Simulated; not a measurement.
# SeCa, a composed functional: a self-consistent calculation at fixed positions

Program: an electronic-structure code (development build), plane waves with its own PAW datasets. The cell is a known structure type with other elements put in, at an estimated volume, with no exact symmetry. It was generated, and needn't be a real material.

## Input

Lengths are in Å, energies in eV and positions fractional. Keys for the starting density, mixing and convergence are left out.

```yaml
crystal:
  lattice:
    - [-0.04856279, 2.82550759, 2.94654736]
    - [2.7099206, 0.00076807, 2.89721651]
    - [2.81254456, 2.87880168, -0.10185589]
  atoms:
    - { symbol: Se, position: [0.019431, 0.950172, 0.006039] }
    - { symbol: Ca, position: [0.504733, 0.459521, 0.532873] }
kpoints:
  mp_grid: { grid: [5, 6, 5], shift: [0.0, 0.0, 0.0] }
magnetization:
  spin_polarized: false
scf:
  occupations: { method: methfessel_paxton, width: 0.0106 }
  lower_state_search: "off"
hamiltonian:
  pseudopotentials: { kind: paw }
  xc: { exchange: r2scan, correlation: pbesol }
basis:
  ecutwfc: 500
```

## Result

- Free energy: -7313.8434 eV per cell, -3656.9217 eV per atom (its zero depends on the PAW datasets)
- Energy extrapolated to zero smearing: -7313.8434 eV per cell
- Valence electrons: 26
- k-points at the start of the run: 76
- Spin: not polarised

Electrons near each atom are the smooth valence density's integral over a sphere (radii in Å: Se 1.40, Ca 1.40). The spheres may overlap, only waves up to 11 Å⁻¹ are summed, and the values aren't ionic charges.

| Atom | Electrons |
|---|---|
| Se 1 | 15.28 |
| Ca 2 | 8.50 |

Long-wave Fourier components of the smooth valence density, as its integral over the cell times exp(-iG·r), in electrons:

| h k l | d, Å | Re | Im |
|---|---|---|---|
| 0 0 1 | 3.409 | 5.85 | 0.83 |
| 1 0 0 | 3.325 | 5.57 | -1.25 |
| 1 1 1 | 3.254 | 5.45 | 1.66 |
| 0 1 0 | 3.249 | 5.21 | 2.06 |
| 1 1 0 | 2.969 | 16.2 | 3.32 |
| 1 0 1 | 2.851 | 15.7 | -2.95 |
| 0 1 1 | 2.782 | 15.3 | 3.09 |
| 1 0 -1 | 2.085 | 11.8 | -0.02 |
| 0 1 -1 | 2.075 | 10.9 | 4.44 |
| 2 1 1 | 2.039 | 11.6 | 0.20 |
| 1 1 2 | 2.010 | 11.2 | 0.22 |
| 1 2 1 | 1.979 | 10.2 | 4.39 |
| 1 -1 0 | 1.973 | 10.3 | -4.19 |
| 1 1 -1 | 1.812 | 3.97 | 0.28 |

This state isn't known to be the ground state.
